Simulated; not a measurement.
# Be2Li2P2, PBEsol: a self-consistent calculation at fixed positions

Program: an electronic-structure code (development build), plane waves with its own PAW datasets. The cell is strained, with displaced atoms. It was generated, and needn't be a real material.

## Input

Lengths are in Å, energies in eV and positions fractional. Keys for the starting density, mixing and convergence are left out.

```yaml
crystal:
  lattice:
    - [3.696096, -0.042882, -0.105532]
    - [-0.042882, 3.61449, 0.082672]
    - [-0.175993, 0.13787, 6.129823]
  atoms:
    - { symbol: Be, position: [0.991342, 0.026966, 0.005415] }
    - { symbol: Be, position: [0.482586, 0.423415, 0.027775] }
    - { symbol: Li, position: [0.495422, 0.969254, 0.67174] }
    - { symbol: Li, position: [0.059165, 0.521763, 0.373034] }
    - { symbol: P, position: [0.515105, 0.999433, 0.248313] }
    - { symbol: P, position: [0.055257, 0.506426, 0.76552] }
kpoints:
  mp_grid: { grid: [5, 5, 3], shift: [0.5, 0.5, 0.5] }
magnetization:
  spin_polarized: false
scf:
  occupations: { method: methfessel_paxton, width: 0.2966 }
  lower_state_search: "off"
hamiltonian:
  pseudopotentials: { kind: paw }
  xc: pbesol
basis:
  ecutwfc: 420
```

## Result

- Free energy: -2069.4212 eV per cell, -344.9035 eV per atom (its zero depends on the PAW datasets)
- Energy extrapolated to zero smearing: -2069.4213 eV per cell
- Valence electrons: 20
- k-points at the start of the run: 38
- Spin: not polarised

Electrons near each atom are the smooth valence density's integral over a sphere (radii in Å: Be 1.31, Li 1.40, P 1.39). The spheres may overlap, only waves up to 11 Å⁻¹ are summed, and the values aren't ionic charges.

| Atom | Electrons |
|---|---|
| Be 1 | 1.93 |
| Be 2 | 2.15 |
| Li 3 | 2.85 |
| Li 4 | 2.83 |
| P 5 | 4.67 |
| P 6 | 4.61 |

Long-wave Fourier components of the smooth valence density, as the integral over the cell of the density times exp(-iG·r), in electrons:

| h k l | d, Å | Re | Im |
|---|---|---|---|
| 0 0 1 | 6.118 | 0.37 | 0.13 |
| 1 0 0 | 3.691 | -0.31 | -1.55 |
| 0 1 0 | 3.611 | 0.05 | 0.23 |
| 1 0 -1 | 3.242 | -0.65 | -0.91 |
| 0 1 1 | 3.172 | 0.05 | -1.80 |
| 1 0 1 | 3.084 | 0.21 | 1.30 |
| 0 0 2 | 3.059 | -3.79 | 0.40 |
| 0 1 -1 | 3.051 | 0.62 | 0.03 |
| 1 -1 0 | 2.609 | -5.15 | 1.13 |
| 1 1 0 | 2.554 | -4.77 | 1.19 |
| 1 -1 -1 | 2.465 | 2.55 | -0.14 |
| 1 0 -2 | 2.423 | 0.34 | -2.98 |
| 0 1 2 | 2.387 | -0.89 | -3.54 |
| 1 1 -1 | 2.363 | 1.30 | 0.11 |

This state isn't known to be the ground state.
